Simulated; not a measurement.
# V2Ca2N2Cl4PtK2, a composed functional: a self-consistent calculation at fixed positions

Program: an electronic-structure code (development build), plane waves with its own PAW datasets. The cell is a stack of two films. It was generated, and needn't be a real material.

## Input

Lengths are in Å, energies in eV and positions fractional. Keys for the starting density, mixing and convergence are left out.

```yaml
crystal:
  lattice:
    - [3.756968, -0.012095, -0.051945]
    - [0.022818, -7.170778, -0.074611]
    - [-0.151902, 0.115655, 11.451182]
  atoms:
    - { symbol: V, position: [0.320181, 0.316194, 0.076005], spin: 2.0 }
    - { symbol: V, position: [0.773633, 0.155589, 0.214556], spin: -2.0 }
    - { symbol: Ca, position: [0.28084, 0.905121, 0.076363], spin: 0.0 }
    - { symbol: Ca, position: [0.786323, 0.605224, 0.222846], spin: 0.0 }
    - { symbol: "N", position: [0.248315, 0.553798, 0.060638], spin: 0.0 }
    - { symbol: "N", position: [0.745149, 0.921811, 0.208684], spin: 0.0 }
    - { symbol: Cl, position: [0.622112, 0.17558, 0.901331], spin: 0.0 }
    - { symbol: Cl, position: [0.649972, 0.156222, 0.572426], spin: 0.0 }
    - { symbol: Cl, position: [0.627078, 0.706204, 0.577524], spin: 0.0 }
    - { symbol: Cl, position: [0.637647, 0.712468, 0.885476], spin: 0.0 }
    - { symbol: Pt, position: [0.642441, 0.936652, 0.739373], spin: 0.0 }
    - { symbol: K, position: [0.134345, 0.444296, 0.725265], spin: 0.0 }
    - { symbol: K, position: [0.145711, 0.927887, 0.398818], spin: 0.0 }
kpoints:
  mp_grid: { grid: [5, 3, 2], shift: [0.5, 0.0, 0.5] }
magnetization:
  spin_polarized: true
scf:
  occupations: { method: fermi_dirac, width: 0.1004 }
hamiltonian:
  pseudopotentials: { kind: paw }
  xc: { exchange: rpbe, correlation: lyp }
basis:
  ecutwfc: 420
```

## Result

- Free energy: -30207.8718 eV per cell, -2323.6824 eV per atom (its zero depends on the PAW datasets)
- Energy extrapolated to zero smearing: -30207.7649 eV per cell
- Valence electrons: 120
- k-points at the start of the run: 15
- Spin: collinear
- Total spin moment of the cell: about -1.0 μB

Electrons near each atom are the smooth valence density's integral over a sphere (radii in Å: V 1.40, Ca 1.40, N 1.02, Cl 1.28, Pt 1.40, K 1.40). The spheres may overlap, only waves up to 11 Å⁻¹ are summed, and the values aren't ionic charges. The spin moments are the program's own, from other spheres that don't overlap.

| Atom | Electrons | Spin moment, μB |
|---|---|---|
| V 1 | 12.61 | 0.46 |
| V 2 | 12.79 | -0.89 |
| Ca 3 | 8.59 | -0.01 |
| Ca 4 | 8.53 | -0.01 |
| N 5 | 4.82 | -0.10 |
| N 6 | 5.08 | 0.05 |
| Cl 7 | 6.26 | 0.00 |
| Cl 8 | 6.23 | 0.00 |
| Cl 9 | 6.24 | 0.02 |
| Cl 10 | 6.29 | 0.01 |
| Pt 11 | 16.84 | 0.12 |
| K 12 | 7.82 | 0.00 |
| K 13 | 7.90 | -0.01 |

Long-wave Fourier components of the smooth valence density, as its integral over the cell times exp(-iG·r), in electrons:

| h k l | d, Å | Re | Im |
|---|---|---|---|
| 0 0 1 | 11.446 | 18.9 | -3.11 |
| 0 1 0 | 7.170 | 19.8 | 1.73 |
| 0 1 -1 | 6.133 | 0.69 | -9.23 |
| 0 1 1 | 6.021 | -13.8 | -5.84 |
| 0 0 2 | 5.723 | -18.0 | -24.7 |
| 0 1 -2 | 4.518 | -1.58 | -7.95 |
| 0 1 2 | 4.429 | -16.2 | 1.27 |
| 0 0 3 | 3.815 | -6.94 | -9.98 |
| 1 0 0 | 3.756 | -15.0 | 15.0 |
| 1 0 -1 | 3.598 | -2.32 | 2.66 |
| 0 2 0 | 3.585 | 4.37 | 4.45 |
| 1 0 1 | 3.541 | -10.8 | -21.9 |
| 0 2 -1 | 3.441 | 4.90 | -1.49 |
| 0 2 1 | 3.401 | -14.4 | 8.05 |

This state isn't known to be the ground state.
